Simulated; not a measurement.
# NiO4, PBE: a self-consistent calculation at fixed positions

Program: an electronic-structure code (development build), plane waves with its own PAW datasets. The system is an isolated atom, molecule or cluster in a periodic box.

## Input

Lengths are in Å, energies in eV and positions fractional. Keys for the starting density, mixing and convergence are left out.

```yaml
crystal:
  lattice:
    - [11.430095, 0.0, 0.0]
    - [0.0, 11.432277, 0.0]
    - [0.0, 0.0, 11.312791]
  atoms:
    - { symbol: Ni, position: [0.504255092, 0.525889382, 0.530617319], spin: 2 }
    - { symbol: O, position: [0.38066649, 0.565904998, 0.615386309] }
    - { symbol: O, position: [0.61933351, 0.61940614, 0.557979281] }
    - { symbol: O, position: [0.462552383, 0.529980626, 0.384613691] }
    - { symbol: O, position: [0.541383975, 0.38059386, 0.569314183] }
kpoints:
  mp_grid: { grid: [1, 1, 1], shift: [0.0, 0.0, 0.0] }
magnetization:
  spin_polarized: true
scf:
  occupations: { method: fermi_dirac }
hamiltonian:
  pseudopotentials: { kind: paw }
  xc: pbe
total_charge: 1
basis:
  ecutwfc: 420
```

## Result

- Free energy: -8086.4988 eV per cell, -1617.2998 eV per atom (its zero depends on the PAW datasets)
- Energy extrapolated to zero smearing: -8086.4848 eV per cell
- Valence electrons: 41
- k-points at the start of the run: 1
- Spin: collinear
- Total spin moment of the cell: about 3.0 μB

Electrons near each atom are the smooth valence density's integral over a sphere (radii in Å: Ni 1.38, O 0.95). The spheres may overlap, only waves up to 11 Å⁻¹ are summed, and the values aren't ionic charges. The spin moments are the program's own, from other spheres that don't overlap.

| Atom | Electrons | Spin moment, μB |
|---|---|---|
| Ni 1 | 19.24 | 0.42 |
| O 2 | 5.19 | 1.09 |
| O 3 | 5.23 | -1.06 |
| O 4 | 5.23 | 0.97 |
| O 5 | 5.19 | 1.09 |

Long-wave Fourier components of the smooth valence density, as its integral over the cell times exp(-iG·r), in electrons:

| h k l | d, Å | Re | Im |
|---|---|---|---|
| 0 1 0 | 11.432 | -36.2 | 6.15 |
| 1 0 0 | 11.430 | -36.6 | 0.59 |
| 0 0 1 | 11.313 | -35.9 | 7.72 |
| 1 1 0 | 8.083 | 32.7 | -3.99 |
| 1 -1 0 | 8.083 | 32.5 | 4.98 |
| 0 1 1 | 8.041 | 30.7 | -11.3 |
| 0 1 -1 | 8.041 | 32.8 | 0.85 |
| 1 0 1 | 8.040 | 31.9 | -7.51 |
| 1 0 -1 | 8.040 | 32.7 | 4.57 |
| 1 1 1 | 6.577 | -28.1 | 9.30 |
| 1 1 -1 | 6.577 | -28.9 | -0.79 |
| 1 -1 1 | 6.577 | -29.4 | 0.97 |
| 1 -1 -1 | 6.577 | -28.7 | -7.84 |
| 0 2 0 | 5.716 | 24.6 | -11.0 |

This state isn't known to be the ground state.
